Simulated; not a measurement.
# CoO3Y, r2SCAN +U: a self-consistent calculation at fixed positions

Program: an electronic-structure code (development build), plane waves with its own PAW datasets. The cell is a known structure type with other elements put in, at an estimated volume. It was generated, and needn't be a real material.

## Input

Lengths are in Å, energies in eV and positions fractional. Keys for the starting density, mixing and convergence are left out.

```yaml
crystal:
  lattice:
    - [3.82341383, 0.0, 0.0]
    - [0.0, 3.82341383, 0.0]
    - [0.0, 0.0, 3.82341383]
  atoms:
    - { symbol: Co, position: [0.0, 0.0, 0.0], spin: 4.0 }
    - { symbol: O, position: [0.5, 0.0, 0.0] }
    - { symbol: O, position: [0.0, 0.5, 0.0] }
    - { symbol: O, position: [0.0, 0.0, 0.5] }
    - { symbol: "Y", position: [0.5, 0.5, 0.5] }
kpoints:
  mp_grid: { grid: [5, 5, 5], shift: [0.5, 0.5, 0.5] }
magnetization:
  spin_polarized: true
scf:
  occupations: { method: fermi_dirac, width: 0.0617 }
hamiltonian:
  pseudopotentials: { kind: paw }
  xc: r2scan
  hubbard:
    projectors: all-electron-ortho-atomic
    sites: [{ species: Co, l: d, u_eff: 6.92 }]
basis:
  ecutwfc: 500
```

## Result

- Free energy: -10698.3236 eV per cell, -2139.6647 eV per atom (its zero depends on the PAW datasets)
- Energy extrapolated to zero smearing: -10698.3201 eV per cell
- Valence electrons: 46
- k-points at the start of the run: 63 (the crystal's symmetry wasn't imposed)
- Spin: collinear
- Total spin moment of the cell: about 2.0 μB

Electrons near each atom are the smooth valence density's integral over a sphere (radii in Å: Co 1.39, O 0.95, Y 1.40). The spheres may overlap, only waves up to 11 Å⁻¹ are summed, and the values aren't ionic charges. The spin moments are the program's own, from other spheres that don't overlap.

| Atom | Electrons | Spin moment, μB |
|---|---|---|
| Co 1 | 17.72 | 2.21 |
| O 2 | 5.73 | -0.14 |
| O 3 | 5.73 | -0.14 |
| O 4 | 5.73 | -0.14 |
| Y 5 | 8.55 | 0.01 |

Eigenvalues of the Hubbard occupation matrices (spin up; spin down):

- Co 1 3d: 0.87 0.87 1.00 1.00 1.00; 0.06 0.15 0.15 0.99 0.99

Long-wave Fourier components of the smooth valence density, as its integral over the cell times exp(-iG·r), in electrons:

| h k l | d, Å | Re | Im |
|---|---|---|---|
| 0 0 1 | 3.823 | 12.3 | 0.00 |
| 0 1 0 | 3.823 | 12.3 | 0.00 |
| 1 0 0 | 3.823 | 12.3 | 0.00 |
| 0 1 1 | 2.704 | 12.1 | 0.00 |
| 0 1 -1 | 2.704 | 12.0 | 0.00 |
| 1 0 1 | 2.704 | 12.1 | 0.00 |
| 1 0 -1 | 2.704 | 12.0 | 0.00 |
| 1 1 0 | 2.704 | 12.1 | 0.00 |
| 1 -1 0 | 2.704 | 12.0 | 0.00 |
| 1 1 1 | 2.207 | -3.40 | 0.00 |
| 1 1 -1 | 2.207 | -3.45 | 0.00 |
| 1 -1 1 | 2.207 | -3.45 | 0.00 |
| 1 -1 -1 | 2.207 | -3.45 | 0.00 |
| 0 0 2 | 1.912 | 20.2 | 0.00 |

This state isn't known to be the ground state.
